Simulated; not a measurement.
# MnFePt, PBE: a self-consistent calculation at fixed positions

Program: an electronic-structure code (development build), plane waves with its own PAW datasets. The cell is a known structure type with other elements put in, at an estimated volume. It was generated, and needn't be a real material.

## Input

Lengths are in Å, energies in eV and positions fractional. Keys for the starting density, mixing and convergence are left out.

```yaml
crystal:
  lattice:
    - [2.64574903, 0.0, 0.0]
    - [-1.32287452, 2.29128587, 0.0]
    - [0.0, 0.0, 6.48060351]
  atoms:
    - { symbol: Mn, position: [0.0, 0.0, 0.0], spin: 3.79, spin_axis: [0.0, 0.0, 1.0] }
    - { symbol: Fe, position: [0.333333333, 0.666666667, 0.333333333], spin: 3.37, spin_axis: [0.24184, 0.0, 0.97032] }
    - { symbol: Pt, position: [0.666666667, 0.333333333, 0.666666667] }
kpoints:
  mp_grid: { grid: [8, 8, 3], shift: [0.0, 0.0, 0.5] }
magnetization:
  noncollinear: true
  spin_orbit: false
scf:
  occupations: { method: fermi_dirac }
hamiltonian:
  pseudopotentials: { kind: paw }
  xc: pbe
basis:
  ecutwfc: 420
```

## Result

The moments were held by a constraint that the input above leaves out: spin_locking {"lock_directions": true}.

- Free energy: -20902.0600 eV per cell, -6967.3533 eV per atom (its zero depends on the PAW datasets)
- Energy extrapolated to zero smearing: -20901.9909 eV per cell
- Valence electrons: 49
- k-points at the start of the run: 25
- Spin: spinor wavefunctions
- Total spin moment of the cell: about (0.7, 0.0, 5.7) μB

Electrons near each atom are the smooth valence density's integral over a sphere (radii in Å: Mn 1.40, Fe 1.40, Pt 1.40). The spheres may overlap, only waves up to 11 Å⁻¹ are summed, and the values aren't ionic charges. The spin moments are the program's own, under a smooth weight round each atom that overlaps its neighbours', so an atom can show some of a neighbour's spin and they needn't add up to the total.

| Atom | Electrons | Spin moment (x, y, z), μB |
|---|---|---|
| Mn 1 | 14.67 | 0.00, 0.00, 2.68 |
| Fe 2 | 15.72 | 0.64, 0.00, 2.58 |
| Pt 3 | 17.39 | 0.03, 0.00, 0.22 |

Long-wave Fourier components of the smooth valence density, as its integral over the cell times exp(-iG·r), in electrons:

| h k l | d, Å | Re | Im |
|---|---|---|---|
| 0 0 1 | 6.481 | -1.65 | 1.08 |
| 0 0 2 | 3.240 | -0.88 | 0.26 |
| 0 1 0 | 2.291 | -0.18 | 1.33 |
| 1 0 0 | 2.291 | -0.18 | -1.33 |
| 1 -1 0 | 2.291 | -0.18 | 1.33 |
| 0 1 1 | 2.160 | 24.2 | 0.00 |
| 0 1 -1 | 2.160 | -0.06 | -1.51 |
| 1 0 1 | 2.160 | -0.06 | 1.51 |
| 1 0 -1 | 2.160 | 24.2 | 0.00 |
| 1 -1 1 | 2.160 | 24.2 | 0.00 |
| 1 -1 -1 | 2.160 | -0.06 | -1.51 |
| 0 0 3 | 2.160 | 24.2 | 0.00 |
| 0 1 2 | 1.871 | 0.26 | -1.91 |
| 0 1 -2 | 1.871 | 20.4 | 0.00 |
